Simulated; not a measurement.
# Cs2Cu2P6, r2SCAN: a self-consistent calculation at fixed positions

Program: an electronic-structure code (development build), plane waves with its own PAW datasets. The cell is a known structure type with other elements put in, then strained and with its atoms displaced. It was generated, and needn't be a real material.

## Input

Lengths are in Å, energies in eV and positions fractional. Keys for the starting density, mixing and convergence are left out.

```yaml
crystal:
  lattice:
    - [-3.260818, 3.413984, 4.410599]
    - [3.350777, -3.296824, 4.3903]
    - [3.210012, 3.246018, -4.323165]
  atoms:
    - { symbol: Cs, position: [0.277388, 0.242732, 0.999129] }
    - { symbol: Cs, position: [0.740151, 0.769177, 0.985115] }
    - { symbol: Cu, position: [0.484245, 0.99894, 0.487487] }
    - { symbol: Cu, position: [0.9662, 0.489479, 0.498551] }
    - { symbol: P, position: [0.756955, 0.277817, 0.507292] }
    - { symbol: P, position: [0.264623, 0.760692, 0.524969] }
    - { symbol: P, position: [0.7345, 0.233808, 0.952581] }
    - { symbol: P, position: [0.226465, 0.293639, 0.512319] }
    - { symbol: P, position: [0.28897, 0.805108, 0.071628] }
    - { symbol: P, position: [0.776904, 0.688758, 0.490691] }
kpoints:
  mp_grid: { grid: [4, 4, 4], shift: [0.5, 0.5, 0.0] }
magnetization:
  spin_polarized: false
scf:
  occupations: { method: fermi_dirac, width: 0.0878 }
  lower_state_search: "off"
hamiltonian:
  pseudopotentials: { kind: paw }
  xc: r2scan
basis:
  ecutwfc: 500
```

## Result

- Free energy: -29178.8003 eV per cell, -2917.8800 eV per atom (its zero depends on the PAW datasets)
- Energy extrapolated to zero smearing: -29178.7238 eV per cell
- Valence electrons: 86
- k-points at the start of the run: 32
- Spin: not polarised

Electrons near each atom are the smooth valence density's integral over a sphere (radii in Å: Cs 1.40, Cu 1.40, P 1.39). The spheres may overlap, only waves up to 11 Å⁻¹ are summed, and the values aren't ionic charges.

| Atom | Electrons |
|---|---|
| Cs 1 | 6.81 |
| Cs 2 | 6.82 |
| Cu 3 | 19.48 |
| Cu 4 | 20.02 |
| P 5 | 4.96 |
| P 6 | 4.37 |
| P 7 | 4.37 |
| P 8 | 4.36 |
| P 9 | 4.73 |
| P 10 | 5.11 |

Long-wave Fourier components of the smooth valence density, as its integral over the cell times exp(-iG·r), in electrons:

| h k l | d, Å | Re | Im |
|---|---|---|---|
| 1 0 0 | 5.378 | -2.02 | 2.09 |
| 0 1 0 | 5.311 | -0.07 | -1.33 |
| 0 1 -1 | 5.242 | 3.11 | 2.23 |
| 1 0 -1 | 5.207 | -0.90 | -3.02 |
| 1 -1 0 | 4.710 | -29.7 | -5.24 |
| 0 0 1 | 4.636 | -29.2 | -0.68 |
| 1 1 -1 | 4.399 | 28.3 | 6.47 |
| 1 -1 1 | 3.329 | 33.2 | 5.39 |
| 1 -1 -1 | 3.280 | 33.8 | 2.20 |
| 1 1 0 | 3.245 | -32.5 | -6.86 |
| 2 0 -1 | 3.221 | -31.4 | -6.75 |
| 0 2 -1 | 3.208 | -33.0 | 0.48 |
| 1 1 -2 | 3.139 | -31.9 | -2.22 |
| 2 -1 0 | 2.841 | 1.59 | -2.40 |

This state isn't known to be the ground state.
